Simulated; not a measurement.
# La2SnZnO6, revPBE with spin-orbit coupling: a self-consistent calculation at fixed positions

Program: an electronic-structure code (development build), plane waves with its own PAW datasets. The cell is a known structure type with other elements put in, then strained and with its atoms displaced. It was generated, and needn't be a real material.

## Input

Lengths are in Å, energies in eV and positions fractional. Keys for the starting density, mixing and convergence are left out.

```yaml
crystal:
  lattice:
    - [2.742801, 1.58569, 4.419797]
    - [-2.742627, 1.584739, 4.42003]
    - [-0.000737, -3.168158, 4.4191]
  atoms:
    - { symbol: La, position: [0.72007, 0.753443, 0.785135] }
    - { symbol: Sn, position: [0.514801, 0.488859, 0.478569] }
    - { symbol: Zn, position: [0.002672, 0.020675, 0.989511] }
    - { symbol: O, position: [0.708507, 0.262334, 0.769744] }
    - { symbol: O, position: [0.835824, 0.662645, 0.233804] }
    - { symbol: O, position: [0.248122, 0.773624, 0.717302] }
    - { symbol: O, position: [0.223327, 0.301223, 0.715358] }
    - { symbol: O, position: [0.77172, 0.176277, 0.297067] }
    - { symbol: O, position: [0.327817, 0.758809, 0.182574] }
    - { symbol: La, position: [0.211837, 0.242411, 0.271871] }
kpoints:
  mp_grid: { grid: [4, 4, 4], shift: [0.0, 0.0, 0.0] }
magnetization:
  noncollinear: true
  spin_orbit: true
scf:
  occupations: { method: fermi_dirac }
hamiltonian:
  pseudopotentials: { kind: paw_fr }
  xc: revpbe
basis:
  ecutwfc: 420
```

## Result

- Free energy: -25297.9804 eV per cell, -2529.7980 eV per atom (its zero depends on the PAW datasets)
- Energy extrapolated to zero smearing: -25297.9804 eV per cell
- Valence electrons: 84
- k-points at the start of the run: 36
- Spin: spinor wavefunctions, with every site's spin moment under 0.01 μB

Electrons near each atom are the smooth valence density's integral over a sphere (radii in Å: La 1.40, Sn 1.40, Zn 1.40, O 0.95). The spheres may overlap, only waves up to 11 Å⁻¹ are summed, and the values aren't ionic charges.

| Atom | Electrons |
|---|---|
| La 1 | 8.32 |
| Sn 2 | 13.92 |
| Zn 3 | 12.48 |
| O 4 | 5.83 |
| O 5 | 5.84 |
| O 6 | 5.77 |
| O 7 | 5.85 |
| O 8 | 5.86 |
| O 9 | 5.89 |
| La 10 | 8.32 |

Long-wave Fourier components of the smooth valence density, as its integral over the cell times exp(-iG·r), in electrons:

| h k l | d, Å | Re | Im |
|---|---|---|---|
| 0 0 1 | 4.474 | -0.33 | -0.31 |
| 1 0 0 | 4.473 | 0.42 | 0.58 |
| 0 1 0 | 4.473 | -1.55 | -2.01 |
| 1 1 1 | 4.420 | -3.26 | -1.96 |
| 1 1 0 | 3.864 | 17.1 | -4.25 |
| 0 1 1 | 3.862 | 16.4 | 5.53 |
| 1 0 1 | 3.861 | 16.6 | -1.19 |
| 1 0 -1 | 2.744 | 12.1 | 1.43 |
| 0 1 -1 | 2.744 | 13.6 | 2.87 |
| 1 -1 0 | 2.743 | 12.2 | 1.40 |
| 2 1 1 | 2.719 | 14.8 | 2.88 |
| 1 2 1 | 2.719 | 14.8 | -3.97 |
| 1 1 2 | 2.719 | 13.6 | 1.90 |
| 1 1 -1 | 2.340 | 2.66 | -2.63 |

This state isn't known to be the ground state.
